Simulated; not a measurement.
# ThPb3, PBE: a self-consistent calculation at fixed positions

Program: an electronic-structure code (development build), plane waves with its own PAW datasets. The cell is a known structure type with other elements put in, at an estimated volume. It was generated, and needn't be a real material.

## Input

Lengths are in Å, energies in eV and positions fractional. Keys for the starting density, mixing and convergence are left out.

```yaml
crystal:
  lattice:
    - [5.203973, 0.0, 0.0]
    - [0.0, 5.203973, 0.0]
    - [0.0, 0.0, 5.203973]
  atoms:
    - { symbol: Th, position: [0.0, 0.0, 0.0] }
    - { symbol: Pb, position: [0.0, 0.5, 0.5] }
    - { symbol: Pb, position: [0.5, 0.0, 0.5] }
    - { symbol: Pb, position: [0.5, 0.5, 0.0] }
kpoints:
  mp_grid: { grid: [4, 4, 4], shift: [0.0, 0.0, 0.0] }
magnetization:
  spin_polarized: false
scf:
  occupations: { method: fermi_dirac }
  lower_state_search: "off"
hamiltonian:
  pseudopotentials: { kind: paw }
  xc: pbe
basis:
  ecutwfc: 420
```

## Result

- Free energy: -48953.3523 eV per cell, -12238.3381 eV per atom (its zero depends on the PAW datasets)
- Energy extrapolated to zero smearing: -48953.2850 eV per cell
- Valence electrons: 54
- k-points at the start of the run: 10
- Spin: not polarised

Electrons near each atom are the smooth valence density's integral over a sphere (radii in Å: Th 1.40, Pb 1.40). The spheres may overlap, only waves up to 11 Å⁻¹ are summed, and the values aren't ionic charges.

| Atom | Electrons |
|---|---|
| Th 1 | 8.39 |
| Pb 2 | 11.97 |
| Pb 3 | 11.97 |
| Pb 4 | 11.97 |

Long-wave Fourier components of the smooth valence density, as its integral over the cell times exp(-iG·r), in electrons:

| h k l | d, Å | Re | Im |
|---|---|---|---|
| 0 0 1 | 5.204 | -3.25 | 0.00 |
| 0 1 0 | 5.204 | -3.25 | 0.00 |
| 1 0 0 | 5.204 | -3.25 | 0.00 |
| 0 1 1 | 3.680 | -3.77 | 0.00 |
| 0 1 -1 | 3.680 | -3.77 | 0.00 |
| 1 0 1 | 3.680 | -3.77 | 0.00 |
| 1 0 -1 | 3.680 | -3.77 | 0.00 |
| 1 1 0 | 3.680 | -3.77 | 0.00 |
| 1 -1 0 | 3.680 | -3.77 | 0.00 |
| 1 1 1 | 3.005 | 26.1 | 0.00 |
| 1 1 -1 | 3.005 | 26.1 | 0.00 |
| 1 -1 1 | 3.005 | 26.1 | 0.00 |
| 1 -1 -1 | 3.005 | 26.1 | 0.00 |
| 0 0 2 | 2.602 | 21.6 | 0.00 |

This state isn't known to be the ground state.
